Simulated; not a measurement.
# S2F2Ho2, r2SCAN: a self-consistent calculation at fixed positions

Program: an electronic-structure code (development build), plane waves with its own PAW datasets. The cell is a known structure type with other elements put in, at an estimated volume. It was generated, and needn't be a real material.

## Input

Lengths are in Å, energies in eV and positions fractional. Keys for the starting density, mixing and convergence are left out.

```yaml
crystal:
  lattice:
    - [3.763339, 0.0, 0.0]
    - [0.0, 3.763339, 0.0]
    - [0.0, 0.0, 6.666466]
  atoms:
    - { symbol: S, position: [0.25, 0.25, 0.647] }
    - { symbol: S, position: [0.75, 0.75, 0.353] }
    - { symbol: F, position: [0.75, 0.25, 0.0] }
    - { symbol: F, position: [0.25, 0.75, 0.0] }
    - { symbol: Ho, position: [0.25, 0.25, 0.22943] }
    - { symbol: Ho, position: [0.75, 0.75, 0.77057] }
kpoints:
  mp_grid: { grid: [5, 5, 3], shift: [0.5, 0.5, 0.5] }
magnetization:
  spin_polarized: false
scf:
  occupations: { method: fermi_dirac }
  lower_state_search: standard
hamiltonian:
  pseudopotentials: { kind: paw }
  xc: r2scan
basis:
  ecutwfc: 500
```

## Result

- Free energy: -26099.7691 eV per cell, -4349.9615 eV per atom (its zero depends on the PAW datasets)
- Energy extrapolated to zero smearing: -26099.4155 eV per cell
- Valence electrons: 68
- k-points at the start of the run: 38 (the crystal's symmetry wasn't imposed)
- Spin: not polarised

Electrons near each atom are the smooth valence density's integral over a sphere (radii in Å: S 1.32, F 0.96, Ho 1.40). The spheres may overlap, only waves up to 11 Å⁻¹ are summed, and the values aren't ionic charges.

| Atom | Electrons |
|---|---|
| S 1 | 5.46 |
| S 2 | 5.46 |
| F 3 | 6.77 |
| F 4 | 6.77 |
| Ho 5 | 18.81 |
| Ho 6 | 18.81 |

Long-wave Fourier components of the smooth valence density, as its integral over the cell times exp(-iG·r), in electrons:

| h k l | d, Å | Re | Im |
|---|---|---|---|
| 0 0 1 | 6.667 | 11.9 | 0.00 |
| 0 0 2 | 3.333 | -18.1 | 0.00 |
| 0 1 1 | 3.277 | -23.3 | 0.00 |
| 0 1 -1 | 3.277 | 23.3 | 0.00 |
| 1 0 1 | 3.277 | -23.3 | -0.03 |
| 1 0 -1 | 3.277 | 23.3 | 0.03 |
| 1 1 0 | 2.661 | -18.7 | -0.04 |
| 1 -1 0 | 2.661 | 18.7 | 0.04 |
| 0 1 2 | 2.495 | -9.41 | 0.00 |
| 0 1 -2 | 2.495 | 9.41 | 0.00 |
| 1 0 2 | 2.495 | -9.41 | 0.00 |
| 1 0 -2 | 2.495 | 9.41 | 0.00 |
| 1 1 1 | 2.471 | 8.90 | 0.00 |
| 1 1 -1 | 2.471 | 8.90 | 0.00 |

This state isn't known to be the ground state.
